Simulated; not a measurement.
# Li3Hg, a composed functional: a self-consistent calculation at fixed positions

Program: an electronic-structure code (development build), plane waves with its own PAW datasets. The cell matches entry 1539517 of the Crystallography Open Database, at 1.047 times its volume per atom.

## Input

Lengths are in Å, energies in eV and positions fractional. Keys for the starting density, mixing and convergence are left out.

```yaml
crystal:
  lattice:
    - [0.0, 3.3315671, 3.3315671]
    - [3.3315671, 0.0, 3.3315671]
    - [3.3315671, 3.3315671, 0.0]
  atoms:
    - { symbol: Li, position: [0.25, 0.25, 0.25] }
    - { symbol: Li, position: [0.75, 0.75, 0.75] }
    - { symbol: Hg, position: [0.0, 0.0, 0.0] }
    - { symbol: Li, position: [0.5, 0.5, 0.5] }
kpoints:
  mp_grid: { grid: [5, 5, 5], shift: [0.0, 0.0, 0.0] }
magnetization:
  spin_polarized: false
scf:
  occupations: { method: fermi_dirac }
  lower_state_search: "off"
hamiltonian:
  pseudopotentials: { kind: paw }
  xc: { exchange: { pbe: 0.27, slater: 0.73 }, correlation: lyp }
basis:
  ecutwfc: 420
```

## Result

- Free energy: -14120.2960 eV per cell, -3530.0740 eV per atom (its zero depends on the PAW datasets)
- Energy extrapolated to zero smearing: -14120.2565 eV per cell
- Valence electrons: 29
- k-points at the start of the run: 10
- Spin: not polarised

Electrons near each atom are the smooth valence density's integral over a sphere (radii in Å: Li 1.40, Hg 1.40). The spheres may overlap, only waves up to 11 Å⁻¹ are summed, and the values aren't ionic charges.

| Atom | Electrons |
|---|---|
| Li 1 | 2.65 |
| Li 2 | 2.65 |
| Hg 3 | 18.58 |
| Li 4 | 2.53 |

Long-wave Fourier components of the smooth valence density, as its integral over the cell times exp(-iG·r), in electrons:

| h k l | d, Å | Re | Im |
|---|---|---|---|
| 1 1 1 | 3.847 | 12.7 | 0.00 |
| 0 0 1 | 3.847 | 12.7 | 0.00 |
| 0 1 0 | 3.847 | 12.7 | 0.00 |
| 1 0 0 | 3.847 | 12.7 | 0.00 |
| 0 1 1 | 3.332 | 11.5 | 0.00 |
| 1 0 1 | 3.332 | 11.5 | 0.00 |
| 1 1 0 | 3.332 | 11.5 | 0.00 |
| 1 1 2 | 2.356 | 14.5 | 0.00 |
| 1 2 1 | 2.356 | 14.5 | 0.00 |
| 1 -1 0 | 2.356 | 14.5 | 0.00 |
| 2 1 1 | 2.356 | 14.5 | 0.00 |
| 0 1 -1 | 2.356 | 14.5 | 0.00 |
| 1 0 -1 | 2.356 | 14.5 | 0.00 |
| 0 1 2 | 2.009 | 6.25 | 0.00 |

This state isn't known to be the ground state.
